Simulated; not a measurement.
# OsMgBa2O6, LDA: a self-consistent calculation at fixed positions

Program: an electronic-structure code (development build), plane waves with its own PAW datasets. The cell is a known structure type with other elements put in, at an estimated volume. It was generated, and needn't be a real material.

## Input

Lengths are in Å, energies in eV and positions fractional. Keys for the starting density, mixing and convergence are left out.

```yaml
crystal:
  lattice:
    - [0.0, 4.03925551, 4.03925551]
    - [4.03925551, 0.0, 4.03925551]
    - [4.03925551, 4.03925551, 0.0]
  atoms:
    - { symbol: Os, position: [0.0, 0.0, 0.0], spin: 2.0 }
    - { symbol: Mg, position: [0.5, 0.5, 0.5] }
    - { symbol: Ba, position: [0.25, 0.25, 0.25] }
    - { symbol: Ba, position: [0.75, 0.75, 0.75] }
    - { symbol: O, position: [0.759948894, 0.240051106, 0.240051106] }
    - { symbol: O, position: [0.240051106, 0.759948894, 0.759948894] }
    - { symbol: O, position: [0.240051106, 0.759948894, 0.240051106] }
    - { symbol: O, position: [0.759948894, 0.240051106, 0.759948894] }
    - { symbol: O, position: [0.240051106, 0.240051106, 0.759948894] }
    - { symbol: O, position: [0.759948894, 0.759948894, 0.240051106] }
kpoints:
  mp_grid: { grid: [4, 4, 4], shift: [0.0, 0.0, 0.0] }
magnetization:
  spin_polarized: true
scf:
  occupations: { method: fermi_dirac, width: 0.0145 }
hamiltonian:
  pseudopotentials: { kind: paw }
  xc: lda
basis:
  ecutwfc: 420
```

## Result

- Free energy: -27919.1518 eV per cell, -2791.9152 eV per atom (its zero depends on the PAW datasets)
- Energy extrapolated to zero smearing: -27919.1498 eV per cell
- Valence electrons: 82
- k-points at the start of the run: 8
- Spin: collinear
- Total spin moment of the cell: about 1.0 μB

Electrons near each atom are the smooth valence density's integral over a sphere (radii in Å: Os 1.40, Mg 1.40, Ba 1.40, O 0.95). The spheres may overlap, only waves up to 11 Å⁻¹ are summed, and the values aren't ionic charges. The spin moments are the program's own, from other spheres that don't overlap.

| Atom | Electrons | Spin moment, μB |
|---|---|---|
| Os 1 | 15.72 | 0.39 |
| Mg 2 | 9.58 | 0.00 |
| Ba 3 | 7.41 | 0.01 |
| Ba 4 | 7.41 | 0.01 |
| O 5 | 5.68 | 0.05 |
| O 6 | 5.68 | 0.05 |
| O 7 | 5.68 | 0.05 |
| O 8 | 5.68 | 0.05 |
| O 9 | 5.68 | 0.05 |
| O 10 | 5.68 | 0.05 |

Long-wave Fourier components of the smooth valence density, as its integral over the cell times exp(-iG·r), in electrons:

| h k l | d, Å | Re | Im |
|---|---|---|---|
| 0 0 1 | 4.664 | 5.79 | 0.00 |
| 0 1 0 | 4.664 | 5.79 | 0.00 |
| 1 0 0 | 4.664 | 5.79 | 0.00 |
| 1 1 1 | 4.664 | 5.79 | 0.00 |
| 0 1 1 | 4.039 | 18.9 | 0.00 |
| 1 0 1 | 4.039 | 18.9 | 0.00 |
| 1 1 0 | 4.039 | 18.9 | 0.00 |
| 0 1 -1 | 2.856 | 13.0 | 0.00 |
| 1 0 -1 | 2.856 | 13.0 | 0.00 |
| 1 1 2 | 2.856 | 13.0 | 0.00 |
| 1 2 1 | 2.856 | 13.0 | 0.00 |
| 1 -1 0 | 2.856 | 13.0 | 0.00 |
| 2 1 1 | 2.856 | 13.0 | 0.00 |
| 0 1 2 | 2.436 | 0.04 | 0.00 |

This state isn't known to be the ground state.
